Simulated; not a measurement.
# Ru, PBE: a self-consistent calculation at fixed positions

Program: an electronic-structure code (development build), plane waves with its own PAW datasets. The cell is a known structure type with other elements put in, then strained and with its atoms displaced. It was generated, and needn't be a real material.

## Input

Lengths are in Å, energies in eV and positions fractional. Keys for the starting density, mixing and convergence are left out.

```yaml
crystal:
  lattice:
    - [-0.053405, 1.892406, 1.840585]
    - [1.804097, -0.028512, 1.815692]
    - [1.842385, 1.905801, -0.0668]
  atoms:
    - { symbol: Ru, position: [0.050867, 0.012404, 0.984616] }
kpoints:
  mp_grid: { grid: [8, 8, 8], shift: [0.5, 0.5, 0.5] }
magnetization:
  spin_polarized: false
scf:
  occupations: { method: fermi_dirac }
  lower_state_search: "off"
hamiltonian:
  pseudopotentials: { kind: paw }
  xc: pbe
basis:
  ecutwfc: 420
```

## Result

- Free energy: -5878.5043 eV per cell, -5878.5043 eV per atom (its zero depends on the PAW datasets)
- Energy extrapolated to zero smearing: -5878.4862 eV per cell
- Valence electrons: 16
- k-points at the start of the run: 256
- Spin: not polarised

Electrons near each atom are the smooth valence density's integral over a sphere (radii in Å: Ru 1.40). The spheres may overlap, only waves up to 11 Å⁻¹ are summed, and the values aren't ionic charges.

| Atom | Electrons |
|---|---|
| Ru 1 | 15.54 |

Long-wave Fourier components of the smooth valence density, as its integral over the cell times exp(-iG·r), in electrons:

| h k l | d, Å | Re | Im |
|---|---|---|---|
| 0 0 1 | 2.210 | 6.67 | 0.65 |
| 1 0 0 | 2.190 | 6.28 | -2.08 |
| 0 1 0 | 2.149 | 6.40 | -0.50 |
| 1 1 1 | 2.106 | 5.95 | -1.85 |
| 1 0 1 | 1.913 | 5.17 | -1.17 |
| 1 1 0 | 1.859 | 4.64 | -1.95 |
| 0 1 1 | 1.848 | 4.98 | 0.09 |
| 0 1 -1 | 1.349 | 2.22 | -0.39 |
| 1 0 -1 | 1.345 | 2.05 | -0.90 |
| 1 -1 0 | 1.335 | 2.11 | -0.52 |
| 1 1 2 | 1.323 | 2.06 | -0.43 |
| 2 1 1 | 1.319 | 1.69 | -1.20 |
| 1 2 1 | 1.280 | 1.73 | -0.69 |
| 1 0 2 | 1.157 | 1.17 | -0.15 |

This state isn't known to be the ground state.
